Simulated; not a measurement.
# Ge2Zn2Na4, PBE0: a self-consistent calculation at fixed positions

Program: an electronic-structure code (development build), plane waves with its own PAW datasets. The cell is strained, with displaced atoms. It was generated, and needn't be a real material.

## Input

Lengths are in Å, energies in eV and positions fractional. Keys for the starting density, mixing and convergence are left out.

```yaml
crystal:
  lattice:
    - [4.591492, 3.655642, -0.168166]
    - [4.620518, -3.691602, 0.187378]
    - [-0.011495, 0.26356, -5.702795]
  atoms:
    - { symbol: Ge, position: [0.708042, 0.24094, 0.780584] }
    - { symbol: Ge, position: [0.227102, 0.732481, 0.217505] }
    - { symbol: Zn, position: [0.461326, 0.485508, 0.021344] }
    - { symbol: Zn, position: [0.51354, 0.477976, 0.475314] }
    - { symbol: Na, position: [0.3128, 0.041968, 0.736406] }
    - { symbol: Na, position: [0.669713, 0.919547, 0.22109] }
    - { symbol: Na, position: [0.014378, 0.319632, 0.236585] }
    - { symbol: Na, position: [0.980472, 0.696889, 0.710692] }
kpoints:
  mp_grid: { grid: [2, 2, 2], shift: [0, 0, 0] }
magnetization:
  spin_polarized: false
scf:
  occupations: { method: methfessel_paxton, width: 0.1496 }
hamiltonian:
  pseudopotentials: { kind: paw }
  xc: pbe0
basis:
  ecutwfc: 420
```

## Result

The hybrid ran on the mesh above. Its free energy and density were then corrected to a 3×3×3 mesh, by adding the change that a PBE run showed between the two meshes.

- Free energy: -21175.9715 eV per cell, -2646.9964 eV per atom (its zero depends on the PAW datasets)
- Valence electrons: 88
- k-points at the start of the run: 8
- Spin: not polarised

Electrons near each atom are the smooth valence density's integral over a sphere (radii in Å: Ge 1.40, Zn 1.40, Na 1.40). The spheres may overlap, only waves up to 11 Å⁻¹ are summed, and the values aren't ionic charges.

| Atom | Electrons |
|---|---|
| Ge 1 | 13.05 |
| Ge 2 | 13.23 |
| Zn 3 | 11.93 |
| Zn 4 | 11.17 |
| Na 5 | 8.23 |
| Na 6 | 8.24 |
| Na 7 | 8.24 |
| Na 8 | 8.22 |

Long-wave Fourier components of the smooth valence density, as its integral over the cell times exp(-iG·r), in electrons:

| h k l | d, Å | Re | Im |
|---|---|---|---|
| 0 1 0 | 5.754 | -13.2 | -0.38 |
| 1 0 0 | 5.711 | -13.5 | -2.10 |
| 0 0 1 | 5.683 | 4.43 | -3.10 |
| 1 1 0 | 4.606 | 24.0 | 8.85 |
| 0 1 -1 | 4.207 | -13.6 | -7.15 |
| 1 0 1 | 4.181 | -12.2 | -3.19 |
| 0 1 1 | 3.897 | 14.2 | 5.19 |
| 1 0 -1 | 3.892 | 8.50 | -0.56 |
| 1 -1 0 | 3.661 | -8.08 | -3.41 |
| 1 1 -1 | 3.585 | 6.48 | 3.40 |
| 1 1 1 | 3.572 | 0.10 | 2.09 |
| 1 -1 1 | 3.219 | 24.4 | 4.57 |
| 1 -1 -1 | 2.954 | -30.5 | 8.70 |
| 0 2 0 | 2.877 | -2.61 | 3.87 |

This state isn't known to be the ground state.
